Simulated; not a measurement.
# Co2Th, PBE: a self-consistent calculation at fixed positions

Program: an electronic-structure code (development build), plane waves with its own PAW datasets. The cell is a known structure type with other elements put in, at an estimated volume. It was generated, and needn't be a real material.

## Input

Lengths are in Å, energies in eV and positions fractional. Keys for the starting density, mixing and convergence are left out.

```yaml
crystal:
  lattice:
    - [0.0, 3.986275, 0.0]
    - [3.986275, 0.0, 0.0]
    - [1.993137, 1.993137, -4.847105]
  atoms:
    - { symbol: Co, position: [0.75, 0.25, 0.5] }
    - { symbol: Co, position: [0.25, 0.75, 0.5] }
    - { symbol: Th, position: [0.0, 0.0, 0.0] }
kpoints:
  mp_grid: { grid: [5, 5, 4], shift: [0.5, 0.5, 0.0] }
magnetization:
  spin_polarized: false
scf:
  occupations: { method: fermi_dirac }
  lower_state_search: "off"
hamiltonian:
  pseudopotentials: { kind: paw }
  xc: pbe
basis:
  ecutwfc: 420
```

## Result

- Free energy: -23483.6910 eV per cell, -7827.8970 eV per atom (its zero depends on the PAW datasets)
- Energy extrapolated to zero smearing: -23483.5492 eV per cell
- Valence electrons: 46
- k-points at the start of the run: 33
- Spin: not polarised

Electrons near each atom are the smooth valence density's integral over a sphere (radii in Å: Co 1.39, Th 1.40). The spheres may overlap, only waves up to 11 Å⁻¹ are summed, and the values aren't ionic charges.

| Atom | Electrons |
|---|---|
| Co 1 | 16.17 |
| Co 2 | 16.17 |
| Th 3 | 8.47 |

Long-wave Fourier components of the smooth valence density, as its integral over the cell times exp(-iG·r), in electrons:

| h k l | d, Å | Re | Im |
|---|---|---|---|
| 0 0 1 | 4.847 | -22.7 | 0.00 |
| 0 1 0 | 3.687 | 5.37 | 0.00 |
| 1 0 0 | 3.687 | 5.37 | 0.00 |
| 0 1 1 | 3.687 | 5.37 | 0.00 |
| 1 0 1 | 3.687 | 5.37 | 0.00 |
| 1 1 1 | 2.819 | -20.9 | 0.00 |
| 1 -1 0 | 2.819 | -20.9 | 0.00 |
| 0 1 2 | 2.510 | 2.48 | 0.00 |
| 0 1 -1 | 2.510 | 2.48 | 0.00 |
| 1 0 2 | 2.510 | 2.48 | 0.00 |
| 1 0 -1 | 2.510 | 2.48 | 0.00 |
| 1 1 0 | 2.437 | 24.5 | 0.00 |
| 1 1 2 | 2.437 | 24.5 | 0.00 |
| 1 -1 1 | 2.437 | 24.5 | 0.00 |

This state isn't known to be the ground state.
